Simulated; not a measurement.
# Si4O8, a composed functional: a self-consistent calculation at fixed positions

Program: an electronic-structure code (development build), plane waves with its own PAW datasets. The cell matches entry 9006306 of the Crystallography Open Database, at 0.996 times its volume per atom.

## Input

Lengths are in Å, energies in eV and positions fractional. Keys for the starting density, mixing and convergence are left out.

```yaml
crystal:
  lattice:
    - [4.15532322, 0.0, 0.0]
    - [0.0, 4.12426192, 0.0]
    - [-1.46186878, 0.0, 7.26626755]
  atoms:
    - { symbol: Si, position: [0.18244, 0.0, 0.69651] }
    - { symbol: Si, position: [0.81756, 0.0, 0.30349] }
    - { symbol: Si, position: [0.38098, 0.58564, 0.17797] }
    - { symbol: Si, position: [0.61902, 0.58564, 0.82203] }
    - { symbol: O, position: [0.02399, 0.752, 0.18927] }
    - { symbol: O, position: [0.97601, 0.752, 0.81073] }
    - { symbol: O, position: [0.5, 0.73859, 0.0] }
    - { symbol: O, position: [0.38562, 0.71473, 0.64074] }
    - { symbol: O, position: [0.61438, 0.71473, 0.35926] }
    - { symbol: O, position: [0.0, 0.15907, 0.5] }
    - { symbol: O, position: [0.48963, 0.20196, 0.18802] }
    - { symbol: O, position: [0.51037, 0.20196, 0.81198] }
kpoints:
  mp_grid: { grid: [5, 5, 3], shift: [0.0, 0.5, 0.5] }
magnetization:
  spin_polarized: false
scf:
  occupations: { method: fermi_dirac }
hamiltonian:
  pseudopotentials: { kind: paw }
  xc: { exchange: { rpw86: 0.8, pbe: 0.2 }, correlation: pbe }
basis:
  ecutwfc: 420
```

## Result

- Free energy: -7163.6119 eV per cell, -596.9677 eV per atom (its zero depends on the PAW datasets)
- Energy extrapolated to zero smearing: -7163.6119 eV per cell
- Valence electrons: 64
- k-points at the start of the run: 24
- Spin: not polarised

Electrons near each atom are the smooth valence density's integral over a sphere (radii in Å: Si 1.40, O 0.95). The spheres may overlap, only waves up to 11 Å⁻¹ are summed, and the values aren't ionic charges.

| Atom | Electrons |
|---|---|
| Si 1 | 7.12 |
| Si 2 | 7.12 |
| Si 3 | 7.30 |
| Si 4 | 7.30 |
| O 5 | 5.95 |
| O 6 | 5.95 |
| O 7 | 6.04 |
| O 8 | 6.11 |
| O 9 | 6.11 |
| O 10 | 5.94 |
| O 11 | 5.95 |
| O 12 | 5.95 |

Long-wave Fourier components of the smooth valence density, as its integral over the cell times exp(-iG·r), in electrons:

| h k l | d, Å | Re | Im |
|---|---|---|---|
| 0 0 1 | 7.266 | 1.90 | 0.00 |
| 0 1 0 | 4.124 | 3.87 | 13.7 |
| 1 0 0 | 4.074 | -9.45 | 0.00 |
| 1 0 -1 | 3.896 | -11.1 | 0.00 |
| 0 0 2 | 3.633 | -10.1 | 0.00 |
| 0 1 1 | 3.587 | -2.32 | 3.71 |
| 0 1 -1 | 3.587 | -2.32 | 3.71 |
| 1 0 1 | 3.288 | -2.54 | 0.00 |
| 1 0 -2 | 3.024 | 11.0 | 0.00 |
| 1 1 0 | 2.898 | 3.41 | 2.04 |
| 1 -1 0 | 2.898 | 3.41 | -2.04 |
| 1 1 -1 | 2.832 | -4.33 | 6.38 |
| 1 -1 -1 | 2.832 | -4.33 | -6.38 |
| 0 1 2 | 2.726 | 0.24 | -1.99 |

This state isn't known to be the ground state.
